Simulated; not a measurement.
# Mn2O6Pb2, PBE +U: a self-consistent calculation at fixed positions

Program: an electronic-structure code (development build), plane waves with its own PAW datasets. The cell is a known structure type with other elements put in, at an estimated volume. It was generated, and needn't be a real material.

## Input

Lengths are in Å, energies in eV and positions fractional. Keys for the starting density, mixing and convergence are left out.

```yaml
crystal:
  lattice:
    - [0.0, 3.89515167, 3.89515167]
    - [3.89515167, 0.0, 3.89515167]
    - [3.89515167, 3.89515167, 0.0]
  atoms:
    - { symbol: Mn, position: [0.0, 0.0, 0.0], spin: 3.0 }
    - { symbol: Mn, position: [0.5, 0.5, 0.5], spin: 3.0 }
    - { symbol: O, position: [0.75, 0.25, 0.25] }
    - { symbol: O, position: [0.25, 0.75, 0.75] }
    - { symbol: O, position: [0.25, 0.75, 0.25] }
    - { symbol: O, position: [0.75, 0.25, 0.75] }
    - { symbol: O, position: [0.25, 0.25, 0.75] }
    - { symbol: O, position: [0.75, 0.75, 0.25] }
    - { symbol: Pb, position: [0.25, 0.25, 0.25] }
    - { symbol: Pb, position: [0.75, 0.75, 0.75] }
kpoints:
  mp_grid: { grid: [4, 4, 4], shift: [0.0, 0.0, 0.0] }
magnetization:
  spin_polarized: true
scf:
  occupations: { method: fermi_dirac }
hamiltonian:
  pseudopotentials: { kind: paw }
  xc: pbe
  hubbard:
    projectors: all-electron-ortho-atomic
    sites: [{ species: Mn, l: d, u_eff: 3.38 }]
basis:
  ecutwfc: 420
```

## Result

- Free energy: -35009.4492 eV per cell, -3500.9449 eV per atom (its zero depends on the PAW datasets)
- Energy extrapolated to zero smearing: -35009.3818 eV per cell
- Valence electrons: 94
- k-points at the start of the run: 8
- Spin: collinear
- Total spin moment of the cell: about 6.1 μB

Electrons near each atom are the smooth valence density's integral over a sphere (radii in Å: Mn 1.40, O 0.95, Pb 1.40). The spheres may overlap, only waves up to 11 Å⁻¹ are summed, and the values aren't ionic charges. The spin moments are the program's own, from other spheres that don't overlap.

| Atom | Electrons | Spin moment, μB |
|---|---|---|
| Mn 1 | 15.31 | 3.00 |
| Mn 2 | 15.31 | 3.00 |
| O 3 | 5.65 | -0.12 |
| O 4 | 5.65 | -0.12 |
| O 5 | 5.65 | -0.12 |
| O 6 | 5.65 | -0.12 |
| O 7 | 5.65 | -0.12 |
| O 8 | 5.65 | -0.12 |
| Pb 9 | 11.77 | -0.03 |
| Pb 10 | 11.77 | -0.03 |

Long-wave Fourier components of the smooth valence density, as the integral over the cell of the density times exp(-iG·r), in electrons:

| h k l | d, Å | Re | Im |
|---|---|---|---|
| 0 1 1 | 3.895 | 14.8 | 0.00 |
| 1 0 1 | 3.895 | 14.8 | 0.00 |
| 1 1 0 | 3.895 | 14.8 | 0.00 |
| 0 1 -1 | 2.754 | 24.4 | 0.00 |
| 1 0 -1 | 2.754 | 24.4 | 0.00 |
| 1 1 2 | 2.754 | 24.4 | 0.00 |
| 1 2 1 | 2.754 | 24.4 | 0.00 |
| 1 -1 0 | 2.754 | 24.4 | 0.00 |
| 2 1 1 | 2.754 | 24.4 | 0.00 |
| 0 0 2 | 2.249 | -14.8 | 0.00 |
| 0 2 0 | 2.249 | -14.8 | 0.00 |
| 2 0 0 | 2.249 | -14.8 | 0.00 |
| 2 2 2 | 2.249 | -14.8 | 0.00 |
| 0 2 2 | 1.948 | 40.0 | 0.00 |

This state isn't known to be the ground state.
